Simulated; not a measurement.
# Pb2Cs2Br2O2, a composed functional: a self-consistent calculation at fixed positions

Program: an electronic-structure code (development build), plane waves with its own PAW datasets. The cell is a known structure type with other elements put in, at an estimated volume. It was generated, and needn't be a real material.

## Input

Lengths are in Å, energies in eV and positions fractional. Keys for the starting density, mixing and convergence are left out.

```yaml
crystal:
  lattice:
    - [4.365145, 0.0, 0.0]
    - [0.0, 4.365145, 0.0]
    - [0.0, 0.0, 12.138195]
  atoms:
    - { symbol: Pb, position: [0.25, 0.25, 0.8912] }
    - { symbol: Pb, position: [0.75, 0.75, 0.1088] }
    - { symbol: Cs, position: [0.25, 0.25, 0.3447] }
    - { symbol: Cs, position: [0.75, 0.75, 0.6553] }
    - { symbol: Br, position: [0.25, 0.25, 0.596] }
    - { symbol: Br, position: [0.75, 0.75, 0.404] }
    - { symbol: O, position: [0.75, 0.25, 0.0] }
    - { symbol: O, position: [0.25, 0.75, 0.0] }
kpoints:
  mp_grid: { grid: [4, 4, 2], shift: [0.0, 0.0, 0.5] }
magnetization:
  spin_polarized: false
scf:
  occupations: { method: fermi_dirac, width: 0.0317 }
  lower_state_search: "off"
hamiltonian:
  pseudopotentials: { kind: paw }
  xc: { exchange: { rpbe: 0.4, slater: 0.6 }, correlation: pbesol }
basis:
  ecutwfc: 420
```

## Result

- Free energy: -41019.8527 eV per cell, -5127.4816 eV per atom (its zero depends on the PAW datasets)
- Energy extrapolated to zero smearing: -41019.8527 eV per cell
- Valence electrons: 72
- k-points at the start of the run: 6
- Spin: not polarised

Electrons near each atom are the smooth valence density's integral over a sphere (radii in Å: Pb 1.40, Cs 1.40, Br 1.40, O 0.95). The spheres may overlap, only waves up to 11 Å⁻¹ are summed, and the values aren't ionic charges.

| Atom | Electrons |
|---|---|
| Pb 1 | 11.79 |
| Pb 2 | 11.79 |
| Cs 3 | 6.75 |
| Cs 4 | 6.75 |
| Br 5 | 6.18 |
| Br 6 | 6.18 |
| O 7 | 5.43 |
| O 8 | 5.43 |

Long-wave Fourier components of the smooth valence density, as its integral over the cell times exp(-iG·r), in electrons:

| h k l | d, Å | Re | Im |
|---|---|---|---|
| 0 0 1 | 12.138 | 12.2 | 0.00 |
| 0 0 2 | 6.069 | 15.4 | 0.00 |
| 0 1 1 | 4.108 | 9.29 | 0.00 |
| 0 1 -1 | 4.108 | -9.29 | 0.00 |
| 1 0 1 | 4.108 | 9.29 | 0.00 |
| 1 0 -1 | 4.108 | -9.29 | 0.00 |
| 0 0 3 | 4.046 | 13.1 | 0.00 |
| 0 1 2 | 3.544 | 17.3 | 0.00 |
| 0 1 -2 | 3.544 | -17.3 | 0.00 |
| 1 0 2 | 3.544 | 17.3 | 0.00 |
| 1 0 -2 | 3.544 | -17.3 | 0.00 |
| 1 1 0 | 3.087 | -18.7 | 0.00 |
| 1 -1 0 | 3.087 | 18.7 | 0.00 |
| 0 0 4 | 3.034 | -13.7 | 0.00 |

This state isn't known to be the ground state.
